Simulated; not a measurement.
# Sm2Pd4AsGa3, r2SCAN +U: a self-consistent calculation at fixed positions

Program: an electronic-structure code (development build), plane waves with its own PAW datasets. The cell is a crystal's, with a point defect. It was generated, and needn't be a real material.

## Input

Lengths are in Å, energies in eV and positions fractional. Keys for the starting density, mixing and convergence are left out.

```yaml
crystal:
  lattice:
    - [-2.013188, 2.194235, 5.19615]
    - [4.107047, -0.01218, 0.037599]
    - [-0.02436, 8.256286, 0.200967]
  atoms:
    - { symbol: Sm, position: [0.021958, 0.954888, 0.026148] }
    - { symbol: Sm, position: [0.00714, 0.054019, 0.498594] }
    - { symbol: Pd, position: [0.467802, 0.224508, 0.62963] }
    - { symbol: Pd, position: [0.502599, 0.280438, 0.108264] }
    - { symbol: Pd, position: [0.524103, 0.816331, 0.881752] }
    - { symbol: Pd, position: [0.513985, 0.742517, 0.393076] }
    - { symbol: As, position: [0.752992, 0.375374, 0.33003] }
    - { symbol: Ga, position: [0.717493, 0.329945, 0.815182] }
    - { symbol: Ga, position: [0.220996, 0.62674, 0.17539] }
    - { symbol: Ga, position: [0.215789, 0.629913, 0.679537] }
kpoints:
  mp_grid: { grid: [4, 5, 3], shift: [0.0, 0.0, 0.5] }
magnetization:
  spin_polarized: false
scf:
  occupations: { method: cold, width: 0.0713 }
hamiltonian:
  pseudopotentials: { kind: paw }
  xc: r2scan
  hubbard:
    projectors: all-electron-ortho-atomic
    sites: [{ species: Sm, l: f, u_eff: 7.26 }]
basis:
  ecutwfc: 500
```

## Result

- Free energy: -60686.6382 eV per cell, -6068.6638 eV per atom (its zero depends on the PAW datasets)
- Energy extrapolated to zero smearing: -60686.6386 eV per cell
- Valence electrons: 158
- k-points at the start of the run: 31
- Spin: not polarised

Electrons near each atom are the smooth valence density's integral over a sphere (radii in Å: Sm 1.40, Pd 1.40, As 1.40, Ga 1.40). The spheres may overlap, only waves up to 11 Å⁻¹ are summed, and the values aren't ionic charges.

| Atom | Electrons |
|---|---|
| Sm 1 | 13.93 |
| Sm 2 | 13.89 |
| Pd 3 | 17.68 |
| Pd 4 | 17.62 |
| Pd 5 | 17.88 |
| Pd 6 | 17.66 |
| As 7 | 14.66 |
| Ga 8 | 13.27 |
| Ga 9 | 12.58 |
| Ga 10 | 12.54 |

Eigenvalues of the Hubbard occupation matrices (for one spin):

- Sm 1 4f: 0.00 0.00 0.00 0.00 0.97 0.98 0.98
- Sm 2 4f: 0.00 0.00 0.00 0.00 0.97 0.97 0.98

Long-wave Fourier components of the smooth valence density, as its integral over the cell times exp(-iG·r), in electrons:

| h k l | d, Å | Re | Im |
|---|---|---|---|
| 0 0 1 | 7.535 | -1.03 | -0.84 |
| 1 0 1 | 5.414 | 0.35 | -6.55 |
| 1 0 0 | 5.160 | -33.6 | 0.30 |
| 1 0 2 | 3.895 | -26.0 | -9.85 |
| 0 1 0 | 3.840 | -2.27 | -3.67 |
| 1 -1 0 | 3.792 | -12.1 | -5.32 |
| 0 0 2 | 3.768 | 1.37 | -2.34 |
| 0 1 1 | 3.634 | 5.56 | 12.3 |
| 1 -1 1 | 3.632 | -2.63 | -14.0 |
| 1 0 -1 | 3.622 | -4.13 | 5.12 |
| 0 1 -1 | 3.242 | 0.02 | -3.89 |
| 1 -1 -1 | 3.186 | -1.94 | -1.01 |
| 1 -1 2 | 2.920 | 5.92 | -2.57 |
| 0 1 2 | 2.901 | 8.82 | 5.00 |

This state isn't known to be the ground state.
